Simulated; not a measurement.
# SnK2Cl6, r2SCAN: a self-consistent calculation at fixed positions

Program: an electronic-structure code (development build), plane waves with its own PAW datasets. The cell is strained, with displaced atoms. It was generated, and needn't be a real material.

## Input

Lengths are in Å, energies in eV and positions fractional. Keys for the starting density, mixing and convergence are left out.

```yaml
crystal:
  lattice:
    - [-0.062699, 4.863113, 4.860156]
    - [4.862595, -0.036988, 4.834445]
    - [4.882676, 4.857483, -0.057069]
  atoms:
    - { symbol: Sn, position: [0.002057, 0.00479, 0.993147] }
    - { symbol: K, position: [0.255931, 0.248926, 0.253192] }
    - { symbol: K, position: [0.744287, 0.759432, 0.754316] }
    - { symbol: Cl, position: [0.759913, 0.24472, 0.239672] }
    - { symbol: Cl, position: [0.255502, 0.752002, 0.232568] }
    - { symbol: Cl, position: [0.242248, 0.765228, 0.750093] }
    - { symbol: Cl, position: [0.765016, 0.245895, 0.7445] }
    - { symbol: Cl, position: [0.245151, 0.255862, 0.754769] }
    - { symbol: Cl, position: [0.740828, 0.774128, 0.242856] }
kpoints:
  mp_grid: { grid: [3, 3, 3], shift: [0.5, 0.0, 0.5] }
magnetization:
  spin_polarized: false
scf:
  occupations: { method: fermi_dirac }
  lower_state_search: "off"
hamiltonian:
  pseudopotentials: { kind: paw }
  xc: r2scan
basis:
  ecutwfc: 500
```

## Result

- Free energy: -15639.9683 eV per cell, -1737.7743 eV per atom (its zero depends on the PAW datasets)
- Energy extrapolated to zero smearing: -15639.9683 eV per cell
- Valence electrons: 74
- k-points at the start of the run: 14
- Spin: not polarised

Electrons near each atom are the smooth valence density's integral over a sphere (radii in Å: Sn 1.40, K 1.40, Cl 1.28). The spheres may overlap, only waves up to 11 Å⁻¹ are summed, and the values aren't ionic charges.

| Atom | Electrons |
|---|---|
| Sn 1 | 12.42 |
| K 2 | 7.79 |
| K 3 | 7.79 |
| Cl 4 | 6.28 |
| Cl 5 | 6.27 |
| Cl 6 | 6.28 |
| Cl 7 | 6.28 |
| Cl 8 | 6.27 |
| Cl 9 | 6.27 |

Long-wave Fourier components of the smooth valence density, as the integral over the cell of the density times exp(-iG·r), in electrons:

| h k l | d, Å | Re | Im |
|---|---|---|---|
| 1 0 0 | 5.678 | 11.8 | -0.18 |
| 0 0 1 | 5.669 | 12.8 | 0.53 |
| 0 1 0 | 5.638 | 13.6 | -0.45 |
| 1 1 1 | 5.582 | 12.5 | -0.01 |
| 0 1 1 | 4.903 | 8.00 | 0.73 |
| 1 0 1 | 4.879 | 7.96 | 1.42 |
| 1 1 0 | 4.875 | 7.94 | -0.59 |
| 1 0 -1 | 3.487 | 11.7 | -1.37 |
| 1 -1 0 | 3.474 | 11.7 | 1.99 |
| 0 1 -1 | 3.460 | 11.8 | 0.19 |
| 1 1 2 | 3.443 | 11.7 | -1.68 |
| 2 1 1 | 3.437 | 11.7 | -0.39 |
| 1 2 1 | 3.428 | 11.8 | 0.49 |
| 1 -1 -1 | 2.973 | 7.48 | -0.20 |

This state isn't known to be the ground state.
